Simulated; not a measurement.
# Ga4Ag4, LDA: a self-consistent calculation at fixed positions

Program: an electronic-structure code (development build), plane waves with its own PAW datasets. The cell is strained, with displaced atoms. It was generated, and needn't be a real material.

## Input

Lengths are in Å, energies in eV and positions fractional. Keys for the starting density, mixing and convergence are left out.

```yaml
crystal:
  lattice:
    - [6.567645, -0.005748, 0.075607]
    - [-0.005748, 6.448398, 0.074358]
    - [0.037804, 0.037179, 3.279453]
  atoms:
    - { symbol: Ga, position: [0.252067, 0.232728, 0.315904] }
    - { symbol: Ga, position: [0.288987, 0.720971, 0.407119] }
    - { symbol: Ga, position: [0.723766, 0.262813, 0.463704] }
    - { symbol: Ga, position: [0.705495, 0.747148, 0.569934] }
    - { symbol: Ag, position: [0.027581, 0.984979, 0.915156] }
    - { symbol: Ag, position: [0.027681, 0.486942, 0.945761] }
    - { symbol: Ag, position: [0.507443, 0.939351, 0.908749] }
    - { symbol: Ag, position: [0.446545, 0.508699, 0.078915] }
kpoints:
  mp_grid: { grid: [3, 3, 6], shift: [0.5, 0.0, 0.5] }
magnetization:
  spin_polarized: false
scf:
  occupations: { method: fermi_dirac, width: 0.0432 }
  lower_state_search: "off"
hamiltonian:
  pseudopotentials: { kind: paw }
  xc: lda
basis:
  ecutwfc: 420
```

## Result

- Free energy: -44656.5175 eV per cell, -5582.0647 eV per atom (its zero depends on the PAW datasets)
- Energy extrapolated to zero smearing: -44656.5093 eV per cell
- Valence electrons: 128
- k-points at the start of the run: 27
- Spin: not polarised

Electrons near each atom are the smooth valence density's integral over a sphere (radii in Å: Ga 1.40, Ag 1.40). The spheres may overlap, only waves up to 11 Å⁻¹ are summed, and the values aren't ionic charges.

| Atom | Electrons |
|---|---|
| Ga 1 | 12.21 |
| Ga 2 | 12.75 |
| Ga 3 | 11.82 |
| Ga 4 | 12.39 |
| Ag 5 | 18.03 |
| Ag 6 | 18.10 |
| Ag 7 | 18.46 |
| Ag 8 | 18.66 |

Long-wave Fourier components of the smooth valence density, as its integral over the cell times exp(-iG·r), in electrons:

| h k l | d, Å | Re | Im |
|---|---|---|---|
| 1 0 0 | 6.566 | -7.71 | -11.1 |
| 0 1 0 | 6.447 | -3.24 | 7.46 |
| 1 -1 0 | 4.605 | 1.04 | 15.7 |
| 1 1 0 | 4.595 | 0.73 | -4.58 |
| 2 0 0 | 3.283 | 14.1 | -5.45 |
| 0 0 1 | 3.278 | 17.5 | 0.11 |
| 0 2 0 | 3.224 | 12.0 | 8.13 |
| 1 0 1 | 2.960 | -8.26 | -2.81 |
| 0 1 1 | 2.950 | -12.0 | 15.8 |
| 2 -1 0 | 2.928 | 5.07 | -16.5 |
| 2 1 0 | 2.923 | 1.07 | -1.99 |
| 1 0 -1 | 2.906 | 21.9 | -22.1 |
| 1 -2 0 | 2.896 | 15.7 | -5.92 |
| 0 1 -1 | 2.895 | 11.1 | -13.0 |

This state isn't known to be the ground state.
